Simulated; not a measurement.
# S6Tl6B2, r2SCAN: a self-consistent calculation at fixed positions

Program: an electronic-structure code (development build), plane waves with its own PAW datasets. The cell is strained, with displaced atoms. It was generated, and needn't be a real material.

## Input

Lengths are in Å, energies in eV and positions fractional. Keys for the starting density, mixing and convergence are left out.

```yaml
crystal:
  lattice:
    - [5.63611, -0.107295, 0.039937]
    - [-0.191157, 9.861912, 0.142687]
    - [-0.930902, 0.116077, 6.76211]
  atoms:
    - { symbol: S, position: [0.672323, 0.236777, 0.467765] }
    - { symbol: S, position: [0.327994, 0.7506, 0.564944] }
    - { symbol: Tl, position: [0.730515, 0.565113, 0.329393] }
    - { symbol: Tl, position: [0.233593, 0.087451, 0.661251] }
    - { symbol: Tl, position: [0.249072, 0.446038, 0.671347] }
    - { symbol: Tl, position: [0.712769, 0.96364, 0.31258] }
    - { symbol: B, position: [0.40732, 0.233609, 0.24735] }
    - { symbol: B, position: [0.618465, 0.741503, 0.758012] }
    - { symbol: S, position: [0.273304, 0.065058, 0.178301] }
    - { symbol: S, position: [0.754538, 0.57773, 0.877265] }
    - { symbol: S, position: [0.75854, 0.90974, 0.820333] }
    - { symbol: S, position: [0.253169, 0.415569, 0.146388] }
    - { symbol: Tl, position: [0.862364, 0.249665, 0.98065] }
    - { symbol: Tl, position: [0.185977, 0.756512, 0.016968] }
kpoints:
  mp_grid: { grid: [3, 2, 3], shift: [0.5, 0.0, 0.5] }
magnetization:
  spin_polarized: false
scf:
  occupations: { method: fermi_dirac }
  lower_state_search: "off"
hamiltonian:
  pseudopotentials: { kind: paw }
  xc: r2scan
basis:
  ecutwfc: 500
```

## Result

- Free energy: -74505.2355 eV per cell, -5321.8025 eV per atom (its zero depends on the PAW datasets)
- Energy extrapolated to zero smearing: -74505.2353 eV per cell
- Valence electrons: 120
- k-points at the start of the run: 10
- Spin: not polarised

Electrons near each atom are the smooth valence density's integral over a sphere (radii in Å: S 1.32, Tl 1.40, B 1.15). The spheres may overlap, only waves up to 11 Å⁻¹ are summed, and the values aren't ionic charges.

| Atom | Electrons |
|---|---|
| S 1 | 5.30 |
| S 2 | 5.28 |
| Tl 3 | 11.13 |
| Tl 4 | 11.12 |
| Tl 5 | 11.14 |
| Tl 6 | 11.19 |
| B 7 | 2.77 |
| B 8 | 2.92 |
| S 9 | 5.44 |
| S 10 | 5.35 |
| S 11 | 5.40 |
| S 12 | 5.26 |
| Tl 13 | 11.16 |
| Tl 14 | 11.15 |

Long-wave Fourier components of the smooth valence density, as the integral over the cell of the density times exp(-iG·r), in electrons:

| h k l | d, Å | Re | Im |
|---|---|---|---|
| 0 1 0 | 9.853 | 0.82 | -2.11 |
| 0 0 1 | 6.766 | 2.97 | -0.09 |
| 0 1 1 | 5.656 | -0.26 | -0.11 |
| 1 0 0 | 5.586 | -0.19 | -1.56 |
| 0 1 -1 | 5.503 | -2.18 | 4.95 |
| 1 -1 0 | 4.933 | 0.27 | 4.22 |
| 0 2 0 | 4.927 | 4.74 | -4.97 |
| 1 1 0 | 4.790 | -1.91 | -2.59 |
| 1 0 -1 | 4.609 | -2.97 | -4.82 |
| 1 -1 -1 | 4.254 | -4.34 | -2.83 |
| 1 1 -1 | 4.099 | 7.28 | -2.97 |
| 1 0 1 | 4.059 | 29.6 | 4.84 |
| 0 2 1 | 4.039 | -18.6 | -0.60 |
| 0 2 -1 | 3.928 | -15.8 | 9.20 |

This state isn't known to be the ground state.
